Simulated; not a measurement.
# SnI3, r2SCAN: a self-consistent calculation at fixed positions

Program: an electronic-structure code (development build), plane waves with its own PAW datasets. The system is an isolated atom, molecule or cluster in a periodic box.

## Input

Lengths are in Å, energies in eV and positions fractional. Keys for the starting density, mixing and convergence are left out.

```yaml
crystal:
  lattice:
    - [16.177912, 0.0, 0.0]
    - [0.0, 16.177912, 0.0]
    - [0.0, 0.0, 16.177912]
  atoms:
    - { symbol: Sn, position: [0.5, 0.5, 0.5] }
    - { symbol: I, position: [0.646575473, 0.5, 0.560215668] }
    - { symbol: I, position: [0.426712264, 0.626938083, 0.560215668] }
    - { symbol: I, position: [0.426712264, 0.373061917, 0.560215668] }
kpoints:
  mp_grid: { grid: [1, 1, 1], shift: [0.0, 0.0, 0.0] }
magnetization:
  spin_polarized: false
scf:
  occupations: { method: methfessel_paxton, width: 0.0203 }
  lower_state_search: "off"
hamiltonian:
  pseudopotentials: { kind: paw }
  xc: r2scan
total_charge: 1
basis:
  ecutwfc: 500
```

## Result

- Free energy: -28616.3853 eV per cell, -7154.0963 eV per atom (its zero depends on the PAW datasets)
- Energy extrapolated to zero smearing: -28616.3853 eV per cell
- Valence electrons: 64
- k-points at the start of the run: 1
- Spin: not polarised

Electrons near each atom are the smooth valence density's integral over a sphere (radii in Å: Sn 1.40, I 1.40). The spheres may overlap, only waves up to 11 Å⁻¹ are summed, and the values aren't ionic charges.

| Atom | Electrons |
|---|---|
| Sn 1 | 12.26 |
| I 2 | 15.05 |
| I 3 | 15.05 |
| I 4 | 15.05 |

Long-wave Fourier components of the smooth valence density, as its integral over the cell times exp(-iG·r), in electrons:

| h k l | d, Å | Re | Im |
|---|---|---|---|
| 0 0 1 | 16.178 | -59.3 | 18.3 |
| 0 1 0 | 16.178 | -52.8 | 0.00 |
| 1 0 0 | 16.178 | -52.8 | -1.50 |
| 0 1 1 | 11.440 | 49.0 | -14.4 |
| 0 1 -1 | 11.440 | 49.0 | 14.4 |
| 1 0 1 | 11.440 | 49.5 | -13.0 |
| 1 0 -1 | 11.440 | 48.5 | 15.7 |
| 1 1 0 | 11.440 | 43.0 | -2.78 |
| 1 -1 0 | 11.440 | 43.0 | -2.78 |
| 1 1 1 | 9.340 | -39.1 | 13.5 |
| 1 1 -1 | 9.340 | -41.1 | -8.44 |
| 1 -1 1 | 9.340 | -39.1 | 13.5 |
| 1 -1 -1 | 9.340 | -41.1 | -8.44 |
| 0 0 2 | 8.089 | 46.4 | -32.0 |

This state isn't known to be the ground state.
